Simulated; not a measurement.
# LiInF6, PBE: a self-consistent calculation at fixed positions

Program: an electronic-structure code (development build), plane waves with its own PAW datasets. The cell is a known structure type with other elements put in, at an estimated volume. It was generated, and needn't be a real material.

## Input

Lengths are in Å, energies in eV and positions fractional. Keys for the starting density, mixing and convergence are left out.

```yaml
crystal:
  lattice:
    - [5.096412, 0.0, 0.0]
    - [-2.548206, 4.413625, 0.0]
    - [0.0, -2.942413, 4.587194]
  atoms:
    - { symbol: Li, position: [0.5, 0.0, 0.5] }
    - { symbol: In, position: [0.0, 0.0, 0.0] }
    - { symbol: F, position: [0.399, 0.214, 0.24] }
    - { symbol: F, position: [0.026, 0.425, 0.24] }
    - { symbol: F, position: [0.815, 0.841, 0.24] }
    - { symbol: F, position: [0.601, 0.786, 0.76] }
    - { symbol: F, position: [0.974, 0.575, 0.76] }
    - { symbol: F, position: [0.185, 0.159, 0.76] }
kpoints:
  mp_grid: { grid: [4, 5, 4], shift: [0.5, 0.5, 0.5] }
magnetization:
  spin_polarized: false
scf:
  occupations: { method: fermi_dirac }
  lower_state_search: "off"
hamiltonian:
  pseudopotentials: { kind: paw }
  xc: pbe
basis:
  ecutwfc: 420
```

## Result

- Free energy: -10647.2872 eV per cell, -1330.9109 eV per atom (its zero depends on the PAW datasets)
- Energy extrapolated to zero smearing: -10647.1350 eV per cell
- Valence electrons: 58
- k-points at the start of the run: 40
- Spin: not polarised

Electrons near each atom are the smooth valence density's integral over a sphere (radii in Å: Li 1.40, In 1.40, F 0.96). The spheres may overlap, only waves up to 11 Å⁻¹ are summed, and the values aren't ionic charges.

| Atom | Electrons |
|---|---|
| Li 1 | 2.37 |
| In 2 | 13.25 |
| F 3 | 6.67 |
| F 4 | 6.67 |
| F 5 | 6.67 |
| F 6 | 6.67 |
| F 7 | 6.67 |
| F 8 | 6.67 |

Long-wave Fourier components of the smooth valence density, as its integral over the cell times exp(-iG·r), in electrons:

| h k l | d, Å | Re | Im |
|---|---|---|---|
| 0 0 1 | 4.587 | 9.94 | 0.00 |
| 1 0 0 | 4.203 | 14.4 | 0.00 |
| 1 -1 0 | 4.203 | 14.4 | 0.00 |
| 0 1 -1 | 4.203 | 14.4 | 0.00 |
| 0 1 0 | 3.715 | 9.05 | 0.00 |
| 1 0 -1 | 3.715 | 9.05 | 0.00 |
| 1 -1 1 | 3.715 | 9.05 | 0.00 |
| 0 1 -2 | 2.713 | 10.5 | 0.00 |
| 1 0 1 | 2.713 | 10.5 | 0.00 |
| 1 -1 -1 | 2.713 | 10.5 | 0.00 |
| 1 1 -1 | 2.548 | -4.89 | 0.00 |
| 1 -2 1 | 2.548 | -4.89 | 0.00 |
| 2 -1 0 | 2.548 | -4.89 | 0.00 |
| 0 1 1 | 2.335 | -1.31 | 0.00 |

This state isn't known to be the ground state.
